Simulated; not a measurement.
# P2Na6, Hartree-Fock: a self-consistent calculation at fixed positions

Program: an electronic-structure code (development build), plane waves with its own PAW datasets. The cell is a known structure type with other elements put in, then strained and with its atoms displaced. It was generated, and needn't be a real material.

## Input

Lengths are in Å, energies in eV and positions fractional. Keys for the starting density, mixing and convergence are left out.

```yaml
crystal:
  lattice:
    - [4.969521, -0.024431, -0.048672]
    - [-2.505918, 4.267865, 0.012095]
    - [-0.085921, -0.024953, 8.87652]
  atoms:
    - { symbol: P, position: [0.330342, 0.629868, 0.230073] }
    - { symbol: P, position: [0.639927, 0.29757, 0.752478] }
    - { symbol: Na, position: [0.010558, 0.971016, 0.249376] }
    - { symbol: Na, position: [0.954866, 0.930768, 0.770537] }
    - { symbol: Na, position: [0.311669, 0.704855, 0.576526] }
    - { symbol: Na, position: [0.666647, 0.322767, 0.095478] }
    - { symbol: Na, position: [0.359488, 0.712508, 0.922173] }
    - { symbol: Na, position: [0.673189, 0.332103, 0.433379] }
kpoints:
  mp_grid: { grid: [3, 3, 1], shift: [0, 0, 0] }
magnetization:
  spin_polarized: false
scf:
  occupations: { method: fermi_dirac, width: 0.0553 }
hamiltonian:
  pseudopotentials: { kind: paw }
  xc: hf
basis:
  ecutwfc: 420
```

## Result

The hybrid ran on the mesh above. Its free energy and density were then corrected to a 4×4×2 mesh, by adding the change that a PBE run showed between the two meshes.

- Free energy: -10350.2889 eV per cell, -1293.7861 eV per atom (its zero depends on the PAW datasets)
- Valence electrons: 64
- k-points at the start of the run: 5
- Spin: not polarised

Electrons near each atom are the smooth valence density's integral over a sphere (radii in Å: P 1.39, Na 1.40). The spheres may overlap, only waves up to 11 Å⁻¹ are summed, and the values aren't ionic charges.

| Atom | Electrons |
|---|---|
| P 1 | 4.38 |
| P 2 | 4.39 |
| Na 3 | 8.33 |
| Na 4 | 8.34 |
| Na 5 | 8.24 |
| Na 6 | 8.27 |
| Na 7 | 8.30 |
| Na 8 | 8.25 |

Long-wave Fourier components of the smooth valence density, as its integral over the cell times exp(-iG·r), in electrons:

| h k l | d, Å | Re | Im |
|---|---|---|---|
| 0 0 1 | 8.875 | 1.03 | -0.34 |
| 0 0 2 | 4.438 | -5.63 | -0.29 |
| 1 -1 0 | 4.310 | -6.93 | -4.42 |
| 1 0 0 | 4.272 | -4.01 | 1.62 |
| 0 1 0 | 4.255 | -0.07 | 4.89 |
| 1 -1 -1 | 3.898 | 8.34 | 3.33 |
| 1 0 -1 | 3.880 | -5.38 | 1.11 |
| 1 -1 1 | 3.856 | -3.91 | 0.41 |
| 0 1 -1 | 3.846 | 11.1 | -0.99 |
| 0 1 1 | 3.829 | -8.01 | 3.10 |
| 1 0 1 | 3.820 | 3.81 | -0.50 |
| 1 -1 -2 | 3.113 | -19.3 | -1.43 |
| 1 0 -2 | 3.108 | -17.5 | -2.76 |
| 0 1 -2 | 3.080 | -14.4 | -4.64 |

This state isn't known to be the ground state.
